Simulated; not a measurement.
# Mn2Fe4O8, revPBE: a self-consistent calculation at fixed positions

Program: an electronic-structure code (development build), plane waves with its own PAW datasets. The cell matches entry 1010131 of the Crystallography Open Database, at 1.049 times its volume per atom.

## Input

Lengths are in Å, energies in eV and positions fractional. Keys for the starting density, mixing and convergence are left out.

```yaml
crystal:
  lattice:
    - [0.0, 4.32543229, 4.32543229]
    - [4.32543229, 0.0, 4.32543229]
    - [4.32543229, 4.32543229, 0.0]
  atoms:
    - { symbol: Mn, position: [0.0, 0.0, 0.0] }
    - { symbol: Mn, position: [0.25, 0.25, 0.25] }
    - { symbol: Fe, position: [0.625, 0.625, 0.625] }
    - { symbol: Fe, position: [0.125, 0.625, 0.625] }
    - { symbol: Fe, position: [0.625, 0.625, 0.125] }
    - { symbol: Fe, position: [0.625, 0.125, 0.625] }
    - { symbol: O, position: [0.375, 0.375, 0.375] }
    - { symbol: O, position: [0.375, 0.875, 0.875] }
    - { symbol: O, position: [0.375, 0.375, 0.875] }
    - { symbol: O, position: [0.875, 0.375, 0.875] }
    - { symbol: O, position: [0.875, 0.375, 0.375] }
    - { symbol: O, position: [0.875, 0.875, 0.875] }
    - { symbol: O, position: [0.375, 0.875, 0.375] }
    - { symbol: O, position: [0.875, 0.875, 0.375] }
kpoints:
  mp_grid: { grid: [4, 4, 4], shift: [0.0, 0.0, 0.0] }
magnetization:
  spin_polarized: false
scf:
  occupations: { method: fermi_dirac, width: 0.0351 }
  lower_state_search: "off"
hamiltonian:
  pseudopotentials: { kind: paw }
  xc: revpbe
basis:
  ecutwfc: 420
```

## Result

- Free energy: -30280.3498 eV per cell, -2162.8821 eV per atom (its zero depends on the PAW datasets)
- Energy extrapolated to zero smearing: -30280.2892 eV per cell
- Valence electrons: 142
- k-points at the start of the run: 8
- Spin: not polarised

Electrons near each atom are the smooth valence density's integral over a sphere (radii in Å: Mn 1.40, Fe 1.40, O 0.95). The spheres may overlap, only waves up to 11 Å⁻¹ are summed, and the values aren't ionic charges.

| Atom | Electrons |
|---|---|
| Mn 1 | 15.31 |
| Mn 2 | 15.31 |
| Fe 3 | 15.43 |
| Fe 4 | 15.43 |
| Fe 5 | 15.43 |
| Fe 6 | 15.43 |
| O 7 | 5.60 |
| O 8 | 5.60 |
| O 9 | 5.60 |
| O 10 | 5.60 |
| O 11 | 5.60 |
| O 12 | 5.60 |
| O 13 | 5.60 |
| O 14 | 5.60 |

Long-wave Fourier components of the smooth valence density, as its integral over the cell times exp(-iG·r), in electrons:

| h k l | d, Å | Re | Im |
|---|---|---|---|
| 0 0 1 | 4.995 | -6.85 | 6.85 |
| 0 1 0 | 4.995 | -6.85 | 6.85 |
| 1 0 0 | 4.995 | -6.85 | 6.85 |
| 1 1 1 | 4.995 | -6.85 | -6.85 |
| 0 1 -1 | 3.058 | 20.7 | 0.00 |
| 1 0 -1 | 3.058 | 20.7 | 0.00 |
| 1 1 2 | 3.058 | 20.7 | 0.00 |
| 1 2 1 | 3.058 | 20.7 | 0.00 |
| 1 -1 0 | 3.058 | 20.7 | 0.00 |
| 2 1 1 | 3.058 | 20.7 | 0.00 |
| 0 1 2 | 2.608 | 24.2 | 24.2 |
| 0 2 1 | 2.608 | 24.2 | 24.2 |
| 1 0 2 | 2.608 | 24.2 | 24.2 |
| 1 1 -1 | 2.608 | 24.2 | -24.2 |

This state isn't known to be the ground state.
